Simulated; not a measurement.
# FeKS2O7F, PBE: a self-consistent calculation at fixed positions

Program: an electronic-structure code (development build), plane waves with its own PAW datasets. The cell is a crystal's, with a point defect. It was generated, and needn't be a real material.

## Input

Lengths are in Å, energies in eV and positions fractional. Keys for the starting density, mixing and convergence are left out.

```yaml
crystal:
  lattice:
    - [4.30063, 2.735586, -0.076544]
    - [4.311008, -2.751973, 0.010713]
    - [0.767841, 0.130959, -7.73973]
  atoms:
    - { symbol: Fe, position: [0.011692, 0.004044, 0.011195] }
    - { symbol: K, position: [0.997052, 0.002703, 0.492785] }
    - { symbol: S, position: [0.372139, 0.394367, 0.803781] }
    - { symbol: S, position: [0.615418, 0.643633, 0.197749] }
    - { symbol: O, position: [0.251457, 0.230238, 0.929842] }
    - { symbol: O, position: [0.751886, 0.770648, 0.039461] }
    - { symbol: O, position: [0.28799, 0.311335, 0.631545] }
    - { symbol: F, position: [0.673072, 0.675686, 0.371746] }
    - { symbol: O, position: [0.700136, 0.254331, 0.80835] }
    - { symbol: O, position: [0.759751, 0.295408, 0.180141] }
    - { symbol: O, position: [0.286145, 0.770214, 0.189664] }
    - { symbol: O, position: [0.219841, 0.709989, 0.819039] }
kpoints:
  mp_grid: { grid: [4, 4, 3], shift: [0.5, 0.0, 0.5] }
magnetization:
  spin_polarized: false
scf:
  occupations: { method: methfessel_paxton, width: 0.2741 }
  lower_state_search: "off"
hamiltonian:
  pseudopotentials: { kind: paw }
  xc: pbe
basis:
  ecutwfc: 420
```

## Result

- Free energy: -12596.1942 eV per cell, -1049.6828 eV per atom (its zero depends on the PAW datasets)
- Energy extrapolated to zero smearing: -12596.2155 eV per cell
- Valence electrons: 86
- k-points at the start of the run: 24
- Spin: not polarised

Electrons near each atom are the smooth valence density's integral over a sphere (radii in Å: Fe 1.40, K 1.40, S 1.32, O 0.95, F 0.96). The spheres may overlap, only waves up to 11 Å⁻¹ are summed, and the values aren't ionic charges.

| Atom | Electrons |
|---|---|
| Fe 1 | 15.66 |
| K 2 | 7.81 |
| S 3 | 9.42 |
| S 4 | 9.09 |
| O 5 | 5.93 |
| O 6 | 5.72 |
| O 7 | 5.76 |
| F 8 | 6.91 |
| O 9 | 5.84 |
| O 10 | 5.75 |
| O 11 | 5.85 |
| O 12 | 5.93 |

Long-wave Fourier components of the smooth valence density, as its integral over the cell times exp(-iG·r), in electrons:

| h k l | d, Å | Re | Im |
|---|---|---|---|
| 0 0 1 | 7.731 | 21.7 | -0.66 |
| 0 1 0 | 4.634 | 9.08 | 0.42 |
| 1 0 0 | 4.604 | 9.04 | -1.03 |
| 1 1 0 | 4.282 | 21.0 | -2.82 |
| 1 0 1 | 4.112 | 22.7 | -0.90 |
| 0 1 1 | 4.028 | 24.2 | -1.85 |
| 1 1 1 | 3.927 | -8.14 | -2.12 |
| 0 1 -1 | 3.924 | -6.93 | 1.52 |
| 0 0 2 | 3.865 | 6.69 | 0.88 |
| 1 0 -1 | 3.816 | -7.46 | -1.29 |
| 1 1 -1 | 3.587 | 26.3 | 2.41 |
| 1 0 2 | 3.092 | 19.7 | -1.89 |
| 1 1 2 | 3.034 | -1.48 | -2.65 |
| 0 1 2 | 3.013 | 18.9 | -1.78 |

This state isn't known to be the ground state.
